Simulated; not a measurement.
# Ru2Zn6, r2SCAN: a self-consistent calculation at fixed positions

Program: an electronic-structure code (development build), plane waves with its own PAW datasets. The cell is strained, with displaced atoms. It was generated, and needn't be a real material.

## Input

Lengths are in Å, energies in eV and positions fractional. Keys for the starting density, mixing and convergence are left out.

```yaml
crystal:
  lattice:
    - [-0.005294, 3.759697, -0.00266]
    - [3.780986, -0.005294, 0.007903]
    - [1.871541, 1.882688, -7.694009]
  atoms:
    - { symbol: Ru, position: [0.134072, 0.114038, 0.766412] }
    - { symbol: Ru, position: [0.839635, 0.868259, 0.222894] }
    - { symbol: Zn, position: [0.533356, 0.963605, 0.988251] }
    - { symbol: Zn, position: [0.984399, 0.521384, 0.988434] }
    - { symbol: Zn, position: [0.730489, 0.286597, 0.505978] }
    - { symbol: Zn, position: [0.262192, 0.752374, 0.501148] }
    - { symbol: Zn, position: [0.576757, 0.603805, 0.744468] }
    - { symbol: Zn, position: [0.356409, 0.387329, 0.264182] }
kpoints:
  mp_grid: { grid: [5, 5, 3], shift: [0.0, 0.5, 0.5] }
magnetization:
  spin_polarized: false
scf:
  occupations: { method: cold, width: 0.0153 }
  lower_state_search: "off"
hamiltonian:
  pseudopotentials: { kind: paw }
  xc: r2scan
basis:
  ecutwfc: 500
```

## Result

- Free energy: -31735.9196 eV per cell, -3966.9900 eV per atom (its zero depends on the PAW datasets)
- Energy extrapolated to zero smearing: -31735.9196 eV per cell
- Valence electrons: 104
- k-points at the start of the run: 38
- Spin: not polarised

Electrons near each atom are the smooth valence density's integral over a sphere (radii in Å: Ru 1.40, Zn 1.40). The spheres may overlap, only waves up to 11 Å⁻¹ are summed, and the values aren't ionic charges.

| Atom | Electrons |
|---|---|
| Ru 1 | 15.32 |
| Ru 2 | 15.17 |
| Zn 3 | 11.78 |
| Zn 4 | 11.72 |
| Zn 5 | 11.51 |
| Zn 6 | 11.52 |
| Zn 7 | 11.69 |
| Zn 8 | 11.53 |

Long-wave Fourier components of the smooth valence density, as the integral over the cell of the density times exp(-iG·r), in electrons:

| h k l | d, Å | Re | Im |
|---|---|---|---|
| 0 0 1 | 7.697 | 2.56 | 2.32 |
| 0 0 2 | 3.848 | -3.57 | 1.44 |
| 0 1 0 | 3.675 | -0.36 | 4.12 |
| 0 1 1 | 3.668 | 8.98 | 4.65 |
| 1 0 1 | 3.654 | 10.5 | 3.17 |
| 1 0 0 | 3.651 | -2.12 | 0.94 |
| 0 1 -1 | 3.050 | 1.48 | 3.27 |
| 0 1 2 | 3.038 | 1.83 | 1.86 |
| 1 0 2 | 3.035 | 5.77 | 3.79 |
| 1 0 -1 | 3.031 | -0.31 | 4.74 |
| 1 -1 0 | 2.670 | 2.35 | 2.60 |
| 1 1 1 | 2.662 | -0.25 | 6.94 |
| 0 0 3 | 2.566 | -4.06 | 3.49 |
| 1 -1 1 | 2.525 | 4.28 | 2.42 |

This state isn't known to be the ground state.
